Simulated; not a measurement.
# PbI6Zn, PBE: a self-consistent calculation at fixed positions

Program: an electronic-structure code (development build), plane waves with its own PAW datasets. The cell is a known structure type with other elements put in, at an estimated volume. It was generated, and needn't be a real material.

## Input

Lengths are in Å, energies in eV and positions fractional. Keys for the starting density, mixing and convergence are left out.

```yaml
crystal:
  lattice:
    - [3.671378, 6.359009, 0.0]
    - [-3.671378, 6.359009, 0.0]
    - [0.0, -4.239335, 6.647476]
  atoms:
    - { symbol: Pb, position: [0.5, 0.5, 0.5] }
    - { symbol: I, position: [0.239, 0.619, 0.76] }
    - { symbol: I, position: [0.902, 0.239, 0.76] }
    - { symbol: I, position: [0.619, 0.902, 0.76] }
    - { symbol: I, position: [0.761, 0.381, 0.24] }
    - { symbol: I, position: [0.098, 0.761, 0.24] }
    - { symbol: I, position: [0.381, 0.098, 0.24] }
    - { symbol: Zn, position: [0.0, 0.0, 0.0] }
kpoints:
  mp_grid: { grid: [3, 3, 3], shift: [0.0, 0.0, 0.0] }
magnetization:
  spin_polarized: false
scf:
  occupations: { method: fermi_dirac }
  lower_state_search: "off"
hamiltonian:
  pseudopotentials: { kind: paw }
  xc: pbe
basis:
  ecutwfc: 420
```

## Result

- Free energy: -60304.5574 eV per cell, -7538.0697 eV per atom (its zero depends on the PAW datasets)
- Energy extrapolated to zero smearing: -60304.4551 eV per cell
- Valence electrons: 128
- k-points at the start of the run: 6
- Spin: not polarised

Electrons near each atom are the smooth valence density's integral over a sphere (radii in Å: Pb 1.40, I 1.40, Zn 1.40). The spheres may overlap, only waves up to 11 Å⁻¹ are summed, and the values aren't ionic charges.

| Atom | Electrons |
|---|---|
| Pb 1 | 11.94 |
| I 2 | 15.06 |
| I 3 | 15.06 |
| I 4 | 15.06 |
| I 5 | 15.06 |
| I 6 | 15.06 |
| I 7 | 15.06 |
| Zn 8 | 11.09 |

Long-wave Fourier components of the smooth valence density, as its integral over the cell times exp(-iG·r), in electrons:

| h k l | d, Å | Re | Im |
|---|---|---|---|
| 0 0 1 | 6.647 | 4.66 | 0.00 |
| 0 1 0 | 6.059 | 3.63 | 0.00 |
| 1 0 0 | 6.059 | 3.63 | 0.00 |
| 1 1 -1 | 6.059 | 3.63 | 0.00 |
| 0 1 -1 | 5.362 | 28.9 | 0.00 |
| 1 0 -1 | 5.362 | 28.9 | 0.00 |
| 1 1 0 | 5.362 | 28.9 | 0.00 |
| 1 0 1 | 3.924 | 12.4 | 0.00 |
| 1 1 -2 | 3.924 | 12.4 | 0.00 |
| 0 1 1 | 3.924 | 12.4 | 0.00 |
| 1 -1 0 | 3.671 | -16.1 | 0.00 |
| 2 1 -1 | 3.671 | -16.1 | 0.00 |
| 1 2 -1 | 3.671 | -16.1 | 0.00 |
| 0 1 -2 | 3.379 | -2.05 | 0.00 |

This state isn't known to be the ground state.
